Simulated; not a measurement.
# W2O4, r2SCAN +U with spin-orbit coupling: a self-consistent calculation at fixed positions

Program: an electronic-structure code (development build), plane waves with its own PAW datasets. The cell is a known structure type with other elements put in, at an estimated volume. It was generated, and needn't be a real material.

## Input

Lengths are in Å, energies in eV and positions fractional. Keys for the starting density, mixing and convergence are left out.

```yaml
crystal:
  lattice:
    - [4.73085919, 0.0, 0.0]
    - [0.0, 4.73085919, 0.0]
    - [0.0, 0.0, 3.10983822]
  atoms:
    - { symbol: W, position: [0.0, 0.0, 0.0] }
    - { symbol: W, position: [0.5, 0.5, 0.5] }
    - { symbol: O, position: [0.304, 0.304, 0.0] }
    - { symbol: O, position: [0.696, 0.696, 0.0] }
    - { symbol: O, position: [0.804, 0.196, 0.5] }
    - { symbol: O, position: [0.196, 0.804, 0.5] }
kpoints:
  mp_grid: { grid: [4, 4, 6], shift: [0.0, 0.0, 0.0] }
magnetization:
  noncollinear: true
  spin_orbit: true
scf:
  occupations: { method: fermi_dirac, width: 0.0187 }
hamiltonian:
  pseudopotentials: { kind: paw_fr }
  xc: r2scan
  hubbard:
    projectors: all-electron-ortho-atomic
    sites: [{ species: W, l: d, u_eff: 3.74 }]
basis:
  ecutwfc: 500
```

## Result

- Free energy: -23013.0639 eV per cell, -3835.5106 eV per atom (its zero depends on the PAW datasets)
- Energy extrapolated to zero smearing: -23013.0639 eV per cell
- Valence electrons: 52
- k-points at the start of the run: 24
- Spin: spinor wavefunctions, with every site's spin moment under 0.01 μB

Electrons near each atom are the smooth valence density's integral over a sphere (radii in Å: W 1.40, O 0.95). The spheres may overlap, only waves up to 11 Å⁻¹ are summed, and the values aren't ionic charges.

| Atom | Electrons |
|---|---|
| W 1 | 12.74 |
| W 2 | 12.74 |
| O 3 | 5.86 |
| O 4 | 5.86 |
| O 5 | 5.86 |
| O 6 | 5.86 |

Eigenvalues of the Hubbard occupation matrices (spin and orbital together):

- W 1 5d: 0.18 0.18 0.21 0.21 0.30 0.30 0.34 0.34 0.95 0.95
- W 2 5d: 0.18 0.18 0.21 0.21 0.30 0.30 0.34 0.34 0.95 0.95

Long-wave Fourier components of the smooth valence density, as its integral over the cell times exp(-iG·r), in electrons:

| h k l | d, Å | Re | Im |
|---|---|---|---|
| 1 1 0 | 3.345 | 18.1 | 0.00 |
| 1 -1 0 | 3.345 | 18.1 | 0.00 |
| 0 1 1 | 2.599 | 6.78 | 0.00 |
| 0 1 -1 | 2.599 | 6.78 | 0.00 |
| 1 0 1 | 2.599 | 6.78 | 0.00 |
| 1 0 -1 | 2.599 | 6.78 | 0.00 |
| 0 2 0 | 2.365 | -0.89 | 0.00 |
| 2 0 0 | 2.365 | -0.89 | 0.00 |
| 1 1 1 | 2.278 | -12.6 | 0.00 |
| 1 1 -1 | 2.278 | -12.6 | 0.00 |
| 1 -1 1 | 2.278 | 12.6 | 0.00 |
| 1 -1 -1 | 2.278 | 12.6 | 0.00 |
| 1 2 0 | 2.116 | 8.15 | 0.00 |
| 1 -2 0 | 2.116 | -8.15 | 0.00 |

A later search on this cell and these settings reached a lower state, so the state above isn't the ground state.
